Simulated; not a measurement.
# Mg2Cu4O6, r2SCAN: a self-consistent calculation at fixed positions

Program: an electronic-structure code (development build), plane waves with its own PAW datasets. The cell is a slab in vacuum. It was generated, and needn't be a real material.

## Input

Lengths are in Å, energies in eV and positions fractional. Keys for the starting density, mixing and convergence are left out.

```yaml
crystal:
  lattice:
    - [3.215266, 0.0, 0.0]
    - [0.249342, -9.663206, 0.0]
    - [0.0, 0.0, 19.20786571]
  atoms:
    - { symbol: Mg, position: [0.388682, 0.268257, 0.44349249] }
    - { symbol: Mg, position: [0.592351, 0.757149, 0.54557996] }
    - { symbol: Cu, position: [0.834354, 0.077348, 0.54981738] }
    - { symbol: Cu, position: [0.830241, 0.429729, 0.5477714] }
    - { symbol: Cu, position: [0.182451, 0.922596, 0.44649379] }
    - { symbol: Cu, position: [0.138391, 0.597121, 0.44781314] }
    - { symbol: O, position: [0.470835, 0.257368, 0.54643178] }
    - { symbol: O, position: [0.549288, 0.741829, 0.44644602] }
    - { symbol: O, position: [0.907193, 0.100929, 0.44252704] }
    - { symbol: O, position: [0.849128, 0.416338, 0.44455058] }
    - { symbol: O, position: [0.180016, 0.912314, 0.55747296] }
    - { symbol: O, position: [0.090692, 0.600739, 0.54912694] }
kpoints:
  mp_grid: { grid: [6, 2, 1], shift: [0.5, 0.5, 0.0] }
magnetization:
  spin_polarized: false
scf:
  occupations: { method: fermi_dirac }
  lower_state_search: "off"
hamiltonian:
  pseudopotentials: { kind: paw }
  xc: r2scan
efield:
  axis: 3
  dipole_correction: true
basis:
  ecutwfc: 500
```

## Result

- Free energy: -33784.5661 eV per cell, -2815.3805 eV per atom (its zero depends on the PAW datasets)
- Energy extrapolated to zero smearing: -33784.4085 eV per cell
- Valence electrons: 132
- k-points at the start of the run: 6
- Spin: not polarised

Electrons near each atom are the smooth valence density's integral over a sphere (radii in Å: Mg 1.40, Cu 1.40, O 0.95). The spheres may overlap, only waves up to 11 Å⁻¹ are summed, and the values aren't ionic charges.

| Atom | Electrons |
|---|---|
| Mg 1 | 9.22 |
| Mg 2 | 9.49 |
| Cu 3 | 18.45 |
| Cu 4 | 18.68 |
| Cu 5 | 18.49 |
| Cu 6 | 18.71 |
| O 7 | 5.59 |
| O 8 | 5.65 |
| O 9 | 5.60 |
| O 10 | 5.65 |
| O 11 | 5.64 |
| O 12 | 5.66 |

Long-wave Fourier components of the smooth valence density, as its integral over the cell times exp(-iG·r), in electrons:

| h k l | d, Å | Re | Im |
|---|---|---|---|
| 0 0 1 | 19.208 | -124 | -2.02 |
| 0 1 0 | 9.663 | -0.45 | 2.86 |
| 0 0 2 | 9.604 | 102 | 3.34 |
| 0 1 1 | 8.632 | 5.22 | -2.23 |
| 0 1 -1 | 8.632 | -3.95 | -3.19 |
| 0 1 2 | 6.812 | -9.76 | 1.46 |
| 0 1 -2 | 6.812 | 7.53 | 3.12 |
| 0 0 3 | 6.403 | -69.3 | -3.46 |
| 0 1 3 | 5.337 | 13.5 | -0.71 |
| 0 1 -3 | 5.337 | -9.98 | -2.61 |
| 0 2 0 | 4.832 | 16.6 | -1.01 |
| 0 0 4 | 4.802 | 31.8 | 2.22 |
| 0 2 1 | 4.686 | -15.9 | 2.61 |
| 0 2 -1 | 4.686 | -15.2 | -0.61 |

This state isn't known to be the ground state.
